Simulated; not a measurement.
# Ba2YbReO6, r2SCAN: a self-consistent calculation at fixed positions

Program: an electronic-structure code (development build), plane waves with its own PAW datasets. The cell is strained, with displaced atoms. It was generated, and needn't be a real material.

## Input

Lengths are in Å, energies in eV and positions fractional. Keys for the starting density, mixing and convergence are left out.

```yaml
crystal:
  lattice:
    - [-0.049927, 4.165162, 4.012653]
    - [4.149003, -0.144318, 4.107044]
    - [4.082251, 4.192801, -0.077566]
  atoms:
    - { symbol: Ba, position: [0.246181, 0.24667, 0.250256] }
    - { symbol: Ba, position: [0.750374, 0.753557, 0.751789] }
    - { symbol: Yb, position: [0.500222, 0.491378, 0.501378] }
    - { symbol: Re, position: [0.009687, 0.974832, 0.015204] }
    - { symbol: O, position: [0.752253, 0.248868, 0.24753] }
    - { symbol: O, position: [0.252206, 0.749473, 0.253287] }
    - { symbol: O, position: [0.25996, 0.748766, 0.738982] }
    - { symbol: O, position: [0.745404, 0.258012, 0.756859] }
    - { symbol: O, position: [0.254142, 0.261466, 0.735814] }
    - { symbol: O, position: [0.754004, 0.752766, 0.238748] }
kpoints:
  mp_grid: { grid: [4, 4, 4], shift: [0.0, 0.0, 0.0] }
magnetization:
  spin_polarized: false
scf:
  occupations: { method: fermi_dirac }
  lower_state_search: standard
hamiltonian:
  pseudopotentials: { kind: paw }
  xc: r2scan
basis:
  ecutwfc: 500
```

## Result

- Free energy: -40037.1269 eV per cell, -4003.7127 eV per atom (its zero depends on the PAW datasets)
- Energy extrapolated to zero smearing: -40037.0102 eV per cell
- Valence electrons: 95
- k-points at the start of the run: 36
- Spin: not polarised

Electrons near each atom are the smooth valence density's integral over a sphere (radii in Å: Ba 1.40, Yb 1.40, Re 1.40, O 0.95). The spheres may overlap, only waves up to 11 Å⁻¹ are summed, and the values aren't ionic charges.

| Atom | Electrons |
|---|---|
| Ba 1 | 7.36 |
| Ba 2 | 7.37 |
| Yb 3 | 22.93 |
| Re 4 | 13.62 |
| O 5 | 5.71 |
| O 6 | 5.71 |
| O 7 | 5.72 |
| O 8 | 5.67 |
| O 9 | 5.74 |
| O 10 | 5.74 |

Long-wave Fourier components of the smooth valence density, as the integral over the cell of the density times exp(-iG·r), in electrons:

| h k l | d, Å | Re | Im |
|---|---|---|---|
| 0 1 0 | 4.921 | -9.25 | 0.60 |
| 0 0 1 | 4.819 | -9.07 | -0.83 |
| 1 0 0 | 4.776 | -9.17 | -0.63 |
| 1 1 1 | 4.702 | -9.32 | -0.88 |
| 1 0 1 | 4.247 | 29.2 | -1.01 |
| 0 1 1 | 4.139 | 29.2 | 0.86 |
| 1 1 0 | 4.096 | 29.2 | 2.14 |
| 0 1 -1 | 3.011 | 22.0 | 3.85 |
| 1 -1 0 | 3.006 | 22.0 | -2.28 |
| 1 1 2 | 2.924 | 21.5 | 0.86 |
| 1 2 1 | 2.916 | 21.3 | 2.36 |
| 1 0 -1 | 2.907 | 21.5 | 2.51 |
| 2 1 1 | 2.890 | 21.2 | 0.58 |
| 1 -1 1 | 2.597 | -8.39 | -1.22 |

This state isn't known to be the ground state.
